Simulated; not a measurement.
# Mg2Cs2Se6Bi2, r2SCAN: a self-consistent calculation at fixed positions

Program: an electronic-structure code (development build), plane waves with its own PAW datasets. The cell is a known structure type with other elements put in, at an estimated volume. It was generated, and needn't be a real material.

## Input

Lengths are in Å, energies in eV and positions fractional. Keys for the starting density, mixing and convergence are left out.

```yaml
crystal:
  lattice:
    - [4.122411, 0.0, 0.0]
    - [2.061205, -7.947996, 0.0]
    - [0.0, 0.0, -10.86653]
  atoms:
    - { symbol: Mg, position: [0.0, 0.0, 0.0] }
    - { symbol: Mg, position: [0.0, 0.0, 0.5] }
    - { symbol: Cs, position: [0.7413, 0.5174, 0.75] }
    - { symbol: Cs, position: [0.2587, 0.4826, 0.25] }
    - { symbol: Se, position: [0.38229, 0.23542, 0.94409] }
    - { symbol: Se, position: [0.61771, 0.76458, 0.44409] }
    - { symbol: Se, position: [0.61771, 0.76458, 0.05591] }
    - { symbol: Se, position: [0.38229, 0.23542, 0.55591] }
    - { symbol: Se, position: [0.05456, 0.89088, 0.75] }
    - { symbol: Se, position: [0.94544, 0.10912, 0.25] }
    - { symbol: Bi, position: [0.45985, 0.0803, 0.75] }
    - { symbol: Bi, position: [0.54015, 0.9197, 0.25] }
kpoints:
  mp_grid: { grid: [5, 3, 2], shift: [0.5, 0.5, 0.5] }
magnetization:
  spin_polarized: false
scf:
  occupations: { method: fermi_dirac, width: 0.0124 }
  lower_state_search: "off"
hamiltonian:
  pseudopotentials: { kind: paw }
  xc: r2scan
total_charge: -1
basis:
  ecutwfc: 500
```

## Result

- Free energy: -72912.8625 eV per cell, -6076.0719 eV per atom (its zero depends on the PAW datasets)
- Energy extrapolated to zero smearing: -72912.8615 eV per cell
- Valence electrons: 165
- k-points at the start of the run: 8
- Spin: not polarised

Electrons near each atom are the smooth valence density's integral over a sphere (radii in Å: Mg 1.40, Cs 1.40, Se 1.40, Bi 1.40). The spheres may overlap, only waves up to 11 Å⁻¹ are summed, and the values aren't ionic charges.

| Atom | Electrons |
|---|---|
| Mg 1 | 8.76 |
| Mg 2 | 8.76 |
| Cs 3 | 6.71 |
| Cs 4 | 6.71 |
| Se 5 | 15.23 |
| Se 6 | 15.23 |
| Se 7 | 15.23 |
| Se 8 | 15.23 |
| Se 9 | 15.30 |
| Se 10 | 15.30 |
| Bi 11 | 13.24 |
| Bi 12 | 13.24 |

Long-wave Fourier components of the smooth valence density, as its integral over the cell times exp(-iG·r), in electrons:

| h k l | d, Å | Re | Im |
|---|---|---|---|
| 0 1 0 | 7.948 | 56.0 | 0.00 |
| 0 1 1 | 6.415 | 12.3 | 0.00 |
| 0 1 -1 | 6.415 | -12.3 | 0.00 |
| 0 0 2 | 5.433 | -3.84 | 0.00 |
| 0 1 2 | 4.485 | -9.27 | 0.00 |
| 0 1 -2 | 4.485 | -9.27 | 0.00 |
| 1 0 0 | 3.990 | -18.2 | 0.00 |
| 1 1 0 | 3.990 | -18.2 | 0.00 |
| 0 2 0 | 3.974 | -9.97 | 0.00 |
| 1 0 1 | 3.746 | 16.0 | 0.00 |
| 1 0 -1 | 3.746 | -16.0 | 0.00 |
| 1 1 1 | 3.746 | -16.0 | 0.00 |
| 1 1 -1 | 3.746 | 16.0 | 0.00 |
| 0 2 1 | 3.732 | -3.19 | 0.00 |

This state isn't known to be the ground state.
